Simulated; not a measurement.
# F3Mo, r2SCAN0: a self-consistent calculation at fixed positions

Program: an electronic-structure code (development build), plane waves with its own PAW datasets. The cell is strained, with displaced atoms. It was generated, and needn't be a real material.

## Input

Lengths are in Å, energies in eV and positions fractional. Keys for the starting density, mixing and convergence are left out.

```yaml
crystal:
  lattice:
    - [3.925325, 0.002442, 0.004361]
    - [0.002442, 3.922264, 0.000893]
    - [0.004361, 0.000893, 3.927812]
  atoms:
    - { symbol: F, position: [0.536144, 0.995603, 0.96813] }
    - { symbol: F, position: [0.999832, 0.522681, 0.975787] }
    - { symbol: F, position: [0.026375, 0.005011, 0.509973] }
    - { symbol: Mo, position: [0.990867, 0.995299, 0.968559], spin: 2.0 }
kpoints:
  mp_grid: { grid: [3, 3, 3], shift: [0, 0, 0] }
magnetization:
  spin_polarized: true
scf:
  occupations: { method: fermi_dirac, width: 0.0134 }
hamiltonian:
  pseudopotentials: { kind: paw }
  xc: r2scan0
basis:
  ecutwfc: 500
```

## Result

The hybrid ran on the mesh above. Its free energy and density were then corrected to a 5×5×5 mesh, by adding the change that an r2SCAN run showed between the two meshes.

- Free energy: -7395.2231 eV per cell, -1848.8058 eV per atom (its zero depends on the PAW datasets)
- Valence electrons: 35
- k-points at the start of the run: 14
- Spin: collinear
- Total spin moment of the cell: about 3.0 μB

Electrons near each atom are the smooth valence density's integral over a sphere (radii in Å: F 0.96, Mo 1.40). The spheres may overlap, only waves up to 11 Å⁻¹ are summed, and the values aren't ionic charges. The spin moments are the program's own, from other spheres that don't overlap.

| Atom | Electrons | Spin moment, μB |
|---|---|---|
| F 1 | 6.93 | 0.10 |
| F 2 | 6.90 | 0.09 |
| F 3 | 6.91 | 0.09 |
| Mo 4 | 13.69 | 1.34 |

Long-wave Fourier components of the smooth valence density, as the integral over the cell of the density times exp(-iG·r), in electrons:

| h k l | d, Å | Re | Im |
|---|---|---|---|
| 0 0 1 | 3.928 | 15.2 | 4.39 |
| 1 0 0 | 3.925 | 15.6 | 0.91 |
| 0 1 0 | 3.922 | 15.6 | 1.13 |
| 1 0 1 | 2.780 | 1.64 | 3.96 |
| 1 1 0 | 2.776 | 1.82 | 1.39 |
| 0 1 1 | 2.776 | 1.49 | 3.25 |
| 0 1 -1 | 2.775 | 1.85 | -0.72 |
| 1 0 -1 | 2.773 | 2.18 | 0.96 |
| 1 -1 0 | 2.773 | 1.97 | 0.07 |
| 1 1 1 | 2.269 | -8.21 | 2.71 |
| 1 -1 1 | 2.267 | -7.97 | 1.07 |
| 1 1 -1 | 2.265 | -7.54 | 3.10 |
| 1 -1 -1 | 2.264 | -7.71 | 1.42 |
| 0 0 2 | 1.964 | 15.3 | 3.85 |

This state isn't known to be the ground state. The atoms' spin moments are those before the correction to the finer mesh.
